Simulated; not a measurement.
# Ga2, r2SCAN: a self-consistent calculation at fixed positions

Program: an electronic-structure code (development build), plane waves with its own PAW datasets. The cell matches entry 9011089 of the Crystallography Open Database, at 1.034 times its volume per atom.

## Input

Lengths are in Å, energies in eV and positions fractional. Keys for the starting density, mixing and convergence are left out.

```yaml
crystal:
  lattice:
    - [1.3986281, 4.07200002, 0.0]
    - [1.3986281, -4.07200002, 0.0]
    - [0.1187772, 0.0, -3.36755868]
  atoms:
    - { symbol: Ga, position: [0.131, 0.869, 0.75] }
    - { symbol: Ga, position: [0.869, 0.131, 0.25] }
kpoints:
  mp_grid: { grid: [7, 7, 5], shift: [0.0, 0.0, 0.5] }
magnetization:
  spin_polarized: false
scf:
  occupations: { method: fermi_dirac, width: 0.0637 }
  lower_state_search: "off"
hamiltonian:
  pseudopotentials: { kind: paw }
  xc: r2scan
basis:
  ecutwfc: 500
```

## Result

- Free energy: -7580.3444 eV per cell, -3790.1722 eV per atom (its zero depends on the PAW datasets)
- Energy extrapolated to zero smearing: -7580.3413 eV per cell
- Valence electrons: 26
- k-points at the start of the run: 72
- Spin: not polarised

Electrons near each atom are the smooth valence density's integral over a sphere (radii in Å: Ga 1.40). The spheres may overlap, only waves up to 11 Å⁻¹ are summed, and the values aren't ionic charges.

| Atom | Electrons |
|---|---|
| Ga 1 | 11.90 |
| Ga 2 | 11.90 |

Long-wave Fourier components of the smooth valence density, as its integral over the cell times exp(-iG·r), in electrons:

| h k l | d, Å | Re | Im |
|---|---|---|---|
| 1 -1 0 | 4.072 | -1.55 | 0.00 |
| 0 1 0 | 2.644 | 11.4 | 0.00 |
| 1 0 0 | 2.644 | 11.4 | 0.00 |
| 1 -1 1 | 2.595 | 16.6 | 0.00 |
| 1 -1 -1 | 2.595 | -16.6 | 0.00 |
| 0 1 1 | 2.114 | -10.6 | 0.00 |
| 1 0 1 | 2.114 | 10.6 | 0.00 |
| 0 1 -1 | 2.047 | 10.3 | 0.00 |
| 1 0 -1 | 2.047 | -10.3 | 0.00 |
| 2 -2 0 | 2.036 | -13.8 | 0.00 |
| 1 -2 0 | 1.948 | -10.5 | 0.00 |
| 2 -1 0 | 1.948 | -10.5 | 0.00 |
| 2 -2 1 | 1.742 | -1.89 | 0.00 |
| 2 -2 -1 | 1.742 | 1.89 | 0.00 |

This state isn't known to be the ground state.
